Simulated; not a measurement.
# Al3Y3Si2Ni, a composed functional: a self-consistent calculation at fixed positions

Program: an electronic-structure code (development build), plane waves with its own PAW datasets. The cell is a known structure type with other elements put in, then strained and with its atoms displaced. It was generated, and needn't be a real material.

## Input

Lengths are in Å, energies in eV and positions fractional. Keys for the starting density, mixing and convergence are left out.

```yaml
crystal:
  lattice:
    - [6.938825, 4.1e-05, -3.4e-05]
    - [4.1e-05, 6.938753, 0.000116]
    - [-2.0e-05, 6.9e-05, 4.150927]
  atoms:
    - { symbol: Al, position: [0.223927, 0.037125, 0.468125] }
    - { symbol: Al, position: [0.775707, 0.775372, 0.481097] }
    - { symbol: Al, position: [0.998311, 0.214345, 0.485373] }
    - { symbol: "Y", position: [0.608941, 0.014103, 0.988435] }
    - { symbol: "Y", position: [0.405954, 0.41323, 0.022544] }
    - { symbol: "Y", position: [0.997636, 0.629575, 0.032808] }
    - { symbol: Si, position: [0.32775, 0.658215, 0.574425] }
    - { symbol: Si, position: [0.672422, 0.356136, 0.490952] }
    - { symbol: Ni, position: [0.023899, 0.006395, 0.02075] }
kpoints:
  mp_grid: { grid: [2, 2, 3], shift: [0, 0, 0] }
magnetization:
  spin_polarized: false
scf:
  occupations: { method: fermi_dirac }
hamiltonian:
  pseudopotentials: { kind: paw }
  xc:
    exchange: pbe
    correlation: pbe
    exx: { coeff: 0.113, omega: 0.31 }
basis:
  ecutwfc: 420
```

## Result

The hybrid ran on the mesh above. Its free energy and density were then corrected to a 3×3×4 mesh, by adding the change that a PBE run showed between the two meshes.

- Free energy: -20271.2271 eV per cell, -2252.3586 eV per atom (its zero depends on the PAW datasets)
- Valence electrons: 68
- k-points at the start of the run: 8
- Spin: not polarised

Electrons near each atom are the smooth valence density's integral over a sphere (radii in Å: Al 1.40, Y 1.40, Si 1.40, Ni 1.38). The spheres may overlap, only waves up to 11 Å⁻¹ are summed, and the values aren't ionic charges.

| Atom | Electrons |
|---|---|
| Al 1 | 2.36 |
| Al 2 | 2.09 |
| Al 3 | 2.40 |
| Y 4 | 8.84 |
| Y 5 | 9.04 |
| Y 6 | 8.98 |
| Si 7 | 3.20 |
| Si 8 | 3.24 |
| Ni 9 | 17.70 |

Long-wave Fourier components of the smooth valence density, as its integral over the cell times exp(-iG·r), in electrons:

| h k l | d, Å | Re | Im |
|---|---|---|---|
| 1 0 0 | 6.939 | 11.2 | -1.66 |
| 0 1 0 | 6.939 | 11.2 | 0.15 |
| 1 1 0 | 4.907 | 11.9 | 12.5 |
| 1 -1 0 | 4.906 | 12.5 | -2.84 |
| 0 0 1 | 4.151 | 28.6 | -3.71 |
| 0 1 1 | 3.562 | 11.5 | 0.05 |
| 1 0 -1 | 3.562 | 11.2 | 1.56 |
| 1 0 1 | 3.562 | 10.4 | -4.97 |
| 0 1 -1 | 3.562 | 12.1 | 0.93 |
| 2 0 0 | 3.469 | 20.9 | -4.47 |
| 0 2 0 | 3.469 | 21.0 | -3.36 |
| 1 -1 -1 | 3.169 | 13.0 | 0.55 |
| 1 1 1 | 3.169 | 7.14 | 10.2 |
| 1 1 -1 | 3.169 | 5.86 | 12.3 |

This state isn't known to be the ground state.
